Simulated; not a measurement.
# K2TeBr6, r2SCAN: a self-consistent calculation at fixed positions

Program: an electronic-structure code (development build), plane waves with its own PAW datasets. The cell is strained, with displaced atoms. It was generated, and needn't be a real material.

## Input

Lengths are in Å, energies in eV and positions fractional. Keys for the starting density, mixing and convergence are left out.

```yaml
crystal:
  lattice:
    - [-0.036187, 5.370075, 5.269931]
    - [5.433742, -0.069239, 5.302983]
    - [5.45274, 5.422126, -0.088237]
  atoms:
    - { symbol: K, position: [0.266673, 0.278781, 0.230355] }
    - { symbol: K, position: [0.786053, 0.716056, 0.690076] }
    - { symbol: Te, position: [0.996185, 0.033032, 0.019398] }
    - { symbol: Br, position: [0.768151, 0.254285, 0.212445] }
    - { symbol: Br, position: [0.289193, 0.715461, 0.257258] }
    - { symbol: Br, position: [0.25507, 0.72415, 0.746463] }
    - { symbol: Br, position: [0.797419, 0.211966, 0.750297] }
    - { symbol: Br, position: [0.232093, 0.260115, 0.765221] }
    - { symbol: Br, position: [0.724746, 0.740753, 0.256142] }
kpoints:
  mp_grid: { grid: [3, 3, 3], shift: [0.0, 0.5, 0.5] }
magnetization:
  spin_polarized: false
scf:
  occupations: { method: cold, width: 0.0139 }
  lower_state_search: "off"
hamiltonian:
  pseudopotentials: { kind: paw }
  xc: r2scan
basis:
  ecutwfc: 500
```

## Result

- Free energy: -26845.3794 eV per cell, -2982.8199 eV per atom (its zero depends on the PAW datasets)
- Energy extrapolated to zero smearing: -26845.3794 eV per cell
- Valence electrons: 76
- k-points at the start of the run: 14
- Spin: not polarised

Electrons near each atom are the smooth valence density's integral over a sphere (radii in Å: K 1.40, Te 1.40, Br 1.40). The spheres may overlap, only waves up to 11 Å⁻¹ are summed, and the values aren't ionic charges.

| Atom | Electrons |
|---|---|
| K 1 | 7.77 |
| K 2 | 7.78 |
| Te 3 | 14.05 |
| Br 4 | 6.27 |
| Br 5 | 6.05 |
| Br 6 | 6.05 |
| Br 7 | 6.09 |
| Br 8 | 6.13 |
| Br 9 | 6.04 |

Long-wave Fourier components of the smooth valence density, as its integral over the cell times exp(-iG·r), in electrons:

| h k l | d, Å | Re | Im |
|---|---|---|---|
| 0 0 1 | 6.305 | 13.0 | -1.90 |
| 0 1 0 | 6.275 | 8.64 | -2.28 |
| 1 0 0 | 6.223 | 14.9 | -0.21 |
| 1 1 1 | 6.168 | 15.1 | -3.36 |
| 0 1 1 | 5.461 | 10.1 | -8.46 |
| 1 0 1 | 5.430 | 9.91 | 2.02 |
| 1 1 0 | 5.329 | 9.48 | -2.17 |
| 1 -1 0 | 3.857 | 14.8 | 6.67 |
| 0 1 -1 | 3.847 | 14.4 | -6.79 |
| 1 1 2 | 3.844 | 12.4 | -2.07 |
| 1 0 -1 | 3.834 | 13.5 | -5.22 |
| 1 2 1 | 3.795 | 12.2 | -4.91 |
| 2 1 1 | 3.761 | 14.5 | -2.33 |
| 0 1 2 | 3.297 | 12.8 | -2.51 |

This state isn't known to be the ground state.
